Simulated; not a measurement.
# PtLi, RPBE: a self-consistent calculation at fixed positions

Program: an electronic-structure code (development build), plane waves with its own PAW datasets. The cell is a known structure type with other elements put in, at an estimated volume. It was generated, and needn't be a real material.

## Input

Lengths are in Å, energies in eV and positions fractional. Keys for the starting density, mixing and convergence are left out.

```yaml
crystal:
  lattice:
    - [1.33695, 2.315664, 0.0]
    - [-1.33695, 2.315664, 0.0]
    - [0.0, 0.0, 4.438129]
  atoms:
    - { symbol: Pt, position: [0.0, 0.0, 0.0] }
    - { symbol: Li, position: [0.3333, 0.3334, 0.5] }
kpoints:
  mp_grid: { grid: [8, 8, 4], shift: [0.0, 0.0, 0.5] }
magnetization:
  spin_polarized: false
scf:
  occupations: { method: fermi_dirac }
  lower_state_search: "off"
hamiltonian:
  pseudopotentials: { kind: paw }
  xc: rpbe
basis:
  ecutwfc: 420
```

## Result

- Free energy: -12743.3001 eV per cell, -6371.6500 eV per atom (its zero depends on the PAW datasets)
- Energy extrapolated to zero smearing: -12743.2771 eV per cell
- Valence electrons: 21
- k-points at the start of the run: 42
- Spin: not polarised

Electrons near each atom are the smooth valence density's integral over a sphere (radii in Å: Pt 1.40, Li 1.40). The spheres may overlap, only waves up to 11 Å⁻¹ are summed, and the values aren't ionic charges.

| Atom | Electrons |
|---|---|
| Pt 1 | 17.16 |
| Li 2 | 2.99 |

Long-wave Fourier components of the smooth valence density, as its integral over the cell times exp(-iG·r), in electrons:

| h k l | d, Å | Re | Im |
|---|---|---|---|
| 0 0 1 | 4.438 | 11.9 | 0.00 |
| 0 1 0 | 2.316 | 7.22 | -1.42 |
| 1 1 0 | 2.316 | 7.22 | 1.42 |
| 1 0 0 | 2.316 | 7.22 | -1.42 |
| 0 0 2 | 2.219 | 8.91 | 0.00 |
| 0 1 1 | 2.053 | 7.42 | 1.32 |
| 0 1 -1 | 2.053 | 7.42 | 1.32 |
| 1 1 1 | 2.053 | 7.42 | -1.32 |
| 1 1 -1 | 2.053 | 7.42 | -1.32 |
| 1 0 1 | 2.053 | 7.42 | 1.32 |
| 1 0 -1 | 2.053 | 7.42 | 1.32 |
| 0 1 2 | 1.602 | 3.32 | -1.13 |
| 0 1 -2 | 1.602 | 3.32 | -1.13 |
| 1 0 2 | 1.602 | 3.32 | -1.13 |

This state isn't known to be the ground state.
